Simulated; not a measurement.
# Cu5F, a composed functional: a self-consistent calculation at fixed positions

Program: an electronic-structure code (development build), plane waves with its own PAW datasets. The cell is a known structure type with other elements put in, at an estimated volume. It was generated, and needn't be a real material.

## Input

Lengths are in Å, energies in eV and positions fractional. Keys for the starting density, mixing and convergence are left out.

```yaml
crystal:
  lattice:
    - [0.0, 3.243668, 3.243668]
    - [3.243668, 0.0, 3.243668]
    - [3.243668, 3.243668, 0.0]
  atoms:
    - { symbol: Cu, position: [0.625, 0.625, 0.625] }
    - { symbol: Cu, position: [0.125, 0.625, 0.625] }
    - { symbol: Cu, position: [0.625, 0.625, 0.125] }
    - { symbol: Cu, position: [0.625, 0.125, 0.625] }
    - { symbol: F, position: [0.0, 0.0, 0.0] }
    - { symbol: Cu, position: [0.25, 0.25, 0.25] }
kpoints:
  mp_grid: { grid: [5, 5, 5], shift: [0.0, 0.0, 0.0] }
magnetization:
  spin_polarized: false
scf:
  occupations: { method: fermi_dirac, width: 0.0421 }
  lower_state_search: "off"
hamiltonian:
  pseudopotentials: { kind: paw }
  xc: { exchange: { b88: 0.39, slater: 0.61 }, correlation: pbesol }
basis:
  ecutwfc: 420
```

## Result

- Free energy: -33652.6041 eV per cell, -5608.7673 eV per atom (its zero depends on the PAW datasets)
- Energy extrapolated to zero smearing: -33652.5970 eV per cell
- Valence electrons: 102
- k-points at the start of the run: 10
- Spin: not polarised

Electrons near each atom are the smooth valence density's integral over a sphere (radii in Å: Cu 1.40, F 0.96). The spheres may overlap, only waves up to 11 Å⁻¹ are summed, and the values aren't ionic charges.

| Atom | Electrons |
|---|---|
| Cu 1 | 18.98 |
| Cu 2 | 18.98 |
| Cu 3 | 18.98 |
| Cu 4 | 18.98 |
| F 5 | 6.60 |
| Cu 6 | 18.46 |

Long-wave Fourier components of the smooth valence density, as its integral over the cell times exp(-iG·r), in electrons:

| h k l | d, Å | Re | Im |
|---|---|---|---|
| 1 1 1 | 3.745 | -16.4 | -6.59 |
| 0 1 0 | 3.745 | -16.4 | 6.59 |
| 1 0 0 | 3.745 | -16.4 | 6.59 |
| 0 0 1 | 3.745 | -16.4 | 6.59 |
| 0 1 1 | 3.244 | -9.35 | 0.00 |
| 1 0 1 | 3.244 | -9.35 | 0.00 |
| 1 1 0 | 3.244 | -9.35 | 0.00 |
| 1 1 2 | 2.294 | 17.1 | 0.00 |
| 1 2 1 | 2.294 | 17.1 | 0.00 |
| 1 -1 0 | 2.294 | 17.1 | 0.00 |
| 2 1 1 | 2.294 | 17.1 | 0.00 |
| 0 1 -1 | 2.294 | 17.1 | 0.00 |
| 1 0 -1 | 2.294 | 17.1 | 0.00 |
| 0 2 1 | 1.956 | 19.6 | 26.9 |

This state isn't known to be the ground state.
